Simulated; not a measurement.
# O2ErRb, PBE: a self-consistent calculation at fixed positions

Program: an electronic-structure code (development build), plane waves with its own PAW datasets. The cell is disordered. It was generated, and needn't be a real material.

## Input

Lengths are in Å, energies in eV and positions fractional. Keys for the starting density, mixing and convergence are left out.

```yaml
crystal:
  lattice:
    - [3.406728, 0.412096, -0.63257]
    - [0.072472, 3.963063, 0.44548]
    - [0.041621, 0.325922, 5.061964]
  atoms:
    - { symbol: O, position: [0.758301, 0.827487, 0.206279] }
    - { symbol: O, position: [0.010304, 0.945504, 0.979671] }
    - { symbol: Er, position: [0.80637, 0.51099, 0.78031] }
    - { symbol: Rb, position: [0.260986, 0.152578, 0.393507] }
kpoints:
  mp_grid: { grid: [5, 5, 4], shift: [0.5, 0.5, 0.5] }
magnetization:
  spin_polarized: false
scf:
  occupations: { method: fermi_dirac }
  lower_state_search: "off"
hamiltonian:
  pseudopotentials: { kind: paw }
  xc: pbe
basis:
  ecutwfc: 420
```

## Result

- Free energy: -16485.4791 eV per cell, -4121.3698 eV per atom (its zero depends on the PAW datasets)
- Energy extrapolated to zero smearing: -16485.2104 eV per cell
- Valence electrons: 43
- k-points at the start of the run: 50
- Spin: not polarised

Electrons near each atom are the smooth valence density's integral over a sphere (radii in Å: O 0.95, Er 1.40, Rb 1.40). The spheres may overlap, only waves up to 11 Å⁻¹ are summed, and the values aren't ionic charges.

| Atom | Electrons |
|---|---|
| O 1 | 5.56 |
| O 2 | 5.62 |
| Er 3 | 20.18 |
| Rb 4 | 7.67 |

Long-wave Fourier components of the smooth valence density, as its integral over the cell times exp(-iG·r), in electrons:

| h k l | d, Å | Re | Im |
|---|---|---|---|
| 0 0 1 | 4.903 | 5.28 | 9.50 |
| 0 1 0 | 3.884 | -6.51 | 2.90 |
| 1 0 0 | 3.403 | 10.1 | 14.3 |
| 0 1 1 | 3.389 | 0.32 | -12.7 |
| 1 0 -1 | 3.083 | 17.6 | 1.21 |
| 0 1 -1 | 2.787 | -0.41 | 21.4 |
| 1 1 0 | 2.771 | -8.45 | -11.2 |
| 1 0 1 | 2.576 | -5.42 | 10.6 |
| 0 0 2 | 2.452 | -10.8 | 6.73 |
| 1 1 -1 | 2.426 | -8.10 | 0.23 |
| 1 -1 -1 | 2.404 | -10.5 | 5.74 |
| 1 1 1 | 2.399 | 15.5 | 0.51 |
| 1 -1 0 | 2.390 | 5.36 | -13.5 |
| 0 1 2 | 2.288 | 16.3 | -5.67 |

This state isn't known to be the ground state.
